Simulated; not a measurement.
# Cu4Sn4, LDA with spin-orbit coupling: a self-consistent calculation at fixed positions

Program: an electronic-structure code (development build), plane waves with its own PAW datasets. The cell is strained, with displaced atoms. It was generated, and needn't be a real material.

## Input

Lengths are in Å, energies in eV and positions fractional. Keys for the starting density, mixing and convergence are left out.

```yaml
crystal:
  lattice:
    - [4.158976, 0.002923, -5.031048]
    - [-2.075609, 3.599388, 0.00111]
    - [4.149897, 0.000792, 5.023569]
  atoms:
    - { symbol: Cu, position: [0.99673, 0.020095, 0.039425], spin: 1, spin_axis: [0.63688, 0.00012, 0.77096] }
    - { symbol: Cu, position: [0.536025, 0.994164, 0.478465], spin: 1, spin_axis: [0.63688, 0.00012, 0.77096] }
    - { symbol: Cu, position: [0.252849, 0.009867, 0.748054], spin: 1, spin_axis: [0.63688, 0.00012, 0.77096] }
    - { symbol: Cu, position: [0.774425, 0.023941, 0.289953], spin: 1, spin_axis: [0.63688, 0.00012, 0.77096] }
    - { symbol: Sn, position: [0.041809, 0.690812, 0.331509] }
    - { symbol: Sn, position: [0.555385, 0.724574, 0.785769] }
    - { symbol: Sn, position: [0.512623, 0.420511, 0.207952] }
    - { symbol: Sn, position: [0.917697, 0.359065, 0.69698] }
kpoints:
  mp_grid: { grid: [3, 5, 3], shift: [0.0, 0.0, 0.5] }
magnetization:
  noncollinear: true
  spin_orbit: true
scf:
  occupations: { method: fermi_dirac }
hamiltonian:
  pseudopotentials: { kind: paw_fr }
  xc: lda
basis:
  ecutwfc: 420
```

## Result

- Free energy: -49749.1673 eV per cell, -6218.6459 eV per atom (its zero depends on the PAW datasets)
- Energy extrapolated to zero smearing: -49749.1297 eV per cell
- Valence electrons: 132
- k-points at the start of the run: 45
- Spin: spinor wavefunctions, with every site's spin moment under 0.01 μB

Electrons near each atom are the smooth valence density's integral over a sphere (radii in Å: Cu 1.40, Sn 1.40). The spheres may overlap, only waves up to 11 Å⁻¹ are summed, and the values aren't ionic charges.

| Atom | Electrons |
|---|---|
| Cu 1 | 18.61 |
| Cu 2 | 19.12 |
| Cu 3 | 18.63 |
| Cu 4 | 19.28 |
| Sn 5 | 12.39 |
| Sn 6 | 12.29 |
| Sn 7 | 12.38 |
| Sn 8 | 12.40 |

Long-wave Fourier components of the smooth valence density, as its integral over the cell times exp(-iG·r), in electrons:

| h k l | d, Å | Re | Im |
|---|---|---|---|
| 1 0 0 | 5.859 | 1.62 | 11.8 |
| 0 0 1 | 5.849 | -8.87 | -5.16 |
| 1 0 -1 | 5.027 | -4.74 | -2.27 |
| 1 -1 0 | 3.841 | -0.86 | 5.39 |
| 0 1 -1 | 3.839 | -2.85 | -1.56 |
| 0 1 0 | 3.600 | 43.3 | 1.56 |
| 1 0 1 | 3.600 | 40.6 | -10.4 |
| 1 -1 1 | 3.597 | 47.8 | -10.1 |
| 2 0 -1 | 3.041 | 6.82 | 14.5 |
| 1 0 -2 | 3.036 | 6.37 | 6.74 |
| 2 0 0 | 2.929 | 24.1 | -4.38 |
| 1 1 -1 | 2.928 | -23.5 | 6.26 |
| 2 -1 0 | 2.927 | -28.1 | -9.00 |
| 1 -1 -1 | 2.926 | 24.8 | 4.12 |

This state isn't known to be the ground state.
